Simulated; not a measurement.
# Be3ZnPd4, LDA: a self-consistent calculation at fixed positions

Program: an electronic-structure code (development build), plane waves with its own PAW datasets. The cell is a crystal's, with a point defect. It was generated, and needn't be a real material.

## Input

Lengths are in Å, energies in eV and positions fractional. Keys for the starting density, mixing and convergence are left out.

```yaml
crystal:
  lattice:
    - [2.84034, 0.010581, -2.859136]
    - [0.01533, 5.711763, -0.005833]
    - [2.819593, 0.004749, 2.838388]
  atoms:
    - { symbol: Be, position: [0.960546, 0.995955, 0.020632] }
    - { symbol: Be, position: [0.002458, 0.477871, 0.014534] }
    - { symbol: Be, position: [0.522136, 0.95836, 0.496931] }
    - { symbol: Zn, position: [0.499685, 0.481369, 0.528212] }
    - { symbol: Pd, position: [0.007559, 0.25684, 0.53667] }
    - { symbol: Pd, position: [0.048578, 0.717922, 0.494429] }
    - { symbol: Pd, position: [0.506803, 0.258493, 0.978727] }
    - { symbol: Pd, position: [0.517992, 0.750166, 0.990914] }
kpoints:
  mp_grid: { grid: [5, 3, 5], shift: [0.5, 0.5, 0.5] }
magnetization:
  spin_polarized: false
scf:
  occupations: { method: fermi_dirac }
  lower_state_search: "off"
hamiltonian:
  pseudopotentials: { kind: paw }
  xc: lda
basis:
  ecutwfc: 420
```

## Result

- Free energy: -30892.4709 eV per cell, -3861.5589 eV per atom (its zero depends on the PAW datasets)
- Energy extrapolated to zero smearing: -30892.4250 eV per cell
- Valence electrons: 90
- k-points at the start of the run: 38
- Spin: not polarised

Electrons near each atom are the smooth valence density's integral over a sphere (radii in Å: Be 1.31, Zn 1.40, Pd 1.40). The spheres may overlap, only waves up to 11 Å⁻¹ are summed, and the values aren't ionic charges.

| Atom | Electrons |
|---|---|
| Be 1 | 2.04 |
| Be 2 | 2.26 |
| Be 3 | 2.08 |
| Zn 4 | 12.43 |
| Pd 5 | 17.69 |
| Pd 6 | 17.69 |
| Pd 7 | 17.73 |
| Pd 8 | 17.66 |

Long-wave Fourier components of the smooth valence density, as its integral over the cell times exp(-iG·r), in electrons:

| h k l | d, Å | Re | Im |
|---|---|---|---|
| 0 1 0 | 5.712 | -13.9 | -1.33 |
| 1 0 0 | 4.030 | -9.25 | -2.33 |
| 0 0 1 | 4.001 | -8.28 | 6.83 |
| 1 1 0 | 3.301 | 8.02 | 1.08 |
| 1 -1 0 | 3.285 | 3.65 | 1.03 |
| 0 1 1 | 3.280 | 14.8 | -0.94 |
| 0 1 -1 | 3.273 | 5.94 | 2.48 |
| 0 2 0 | 2.856 | -34.3 | 0.19 |
| 1 0 -1 | 2.849 | -34.0 | 7.22 |
| 1 0 1 | 2.830 | -34.0 | 4.17 |
| 1 1 -1 | 2.551 | -9.29 | -2.25 |
| 1 -1 -1 | 2.547 | 0.51 | -1.73 |
| 1 1 1 | 2.541 | -5.82 | 0.07 |
| 1 -1 1 | 2.530 | -2.83 | 1.46 |

This state isn't known to be the ground state.
